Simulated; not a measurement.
# SbTb, PBE: a self-consistent calculation at fixed positions

Program: an electronic-structure code (development build), plane waves with its own PAW datasets. The cell is a known structure type with other elements put in, at an estimated volume. It was generated, and needn't be a real material.

## Input

Lengths are in Å, energies in eV and positions fractional. Keys for the starting density, mixing and convergence are left out.

```yaml
crystal:
  lattice:
    - [0.0, 3.139682, 3.139682]
    - [3.139682, 0.0, 3.139682]
    - [3.139682, 3.139682, 0.0]
  atoms:
    - { symbol: Sb, position: [0.0, 0.0, 0.0] }
    - { symbol: Tb, position: [0.5, 0.5, 0.5] }
kpoints:
  mp_grid: { grid: [5, 5, 5], shift: [0.0, 0.0, 0.0] }
magnetization:
  spin_polarized: false
scf:
  occupations: { method: fermi_dirac }
  lower_state_search: "off"
hamiltonian:
  pseudopotentials: { kind: paw }
  xc: pbe
basis:
  ecutwfc: 420
```

## Result

- Free energy: -16425.2865 eV per cell, -8212.6433 eV per atom (its zero depends on the PAW datasets)
- Energy extrapolated to zero smearing: -16424.8666 eV per cell
- Valence electrons: 34
- k-points at the start of the run: 10
- Spin: not polarised

Electrons near each atom are the smooth valence density's integral over a sphere (radii in Å: Sb 1.40, Tb 1.40). The spheres may overlap, only waves up to 11 Å⁻¹ are summed, and the values aren't ionic charges.

| Atom | Electrons |
|---|---|
| Sb 1 | 13.26 |
| Tb 2 | 16.82 |

Long-wave Fourier components of the smooth valence density, as its integral over the cell times exp(-iG·r), in electrons:

| h k l | d, Å | Re | Im |
|---|---|---|---|
| 0 1 0 | 3.625 | -2.89 | 0.00 |
| 1 0 0 | 3.625 | -2.89 | 0.00 |
| 0 0 1 | 3.625 | -2.89 | 0.00 |
| 1 1 1 | 3.625 | -2.89 | 0.00 |
| 0 1 1 | 3.140 | 21.2 | 0.00 |
| 1 0 1 | 3.140 | 21.2 | 0.00 |
| 1 1 0 | 3.140 | 21.2 | 0.00 |
| 0 1 -1 | 2.220 | 15.4 | 0.00 |
| 1 0 -1 | 2.220 | 15.4 | 0.00 |
| 1 -1 0 | 2.220 | 15.4 | 0.00 |
| 1 2 1 | 2.220 | 15.4 | 0.00 |
| 2 1 1 | 2.220 | 15.4 | 0.00 |
| 1 1 2 | 2.220 | 15.4 | 0.00 |
| 0 1 2 | 1.893 | -1.79 | 0.00 |

This state isn't known to be the ground state.
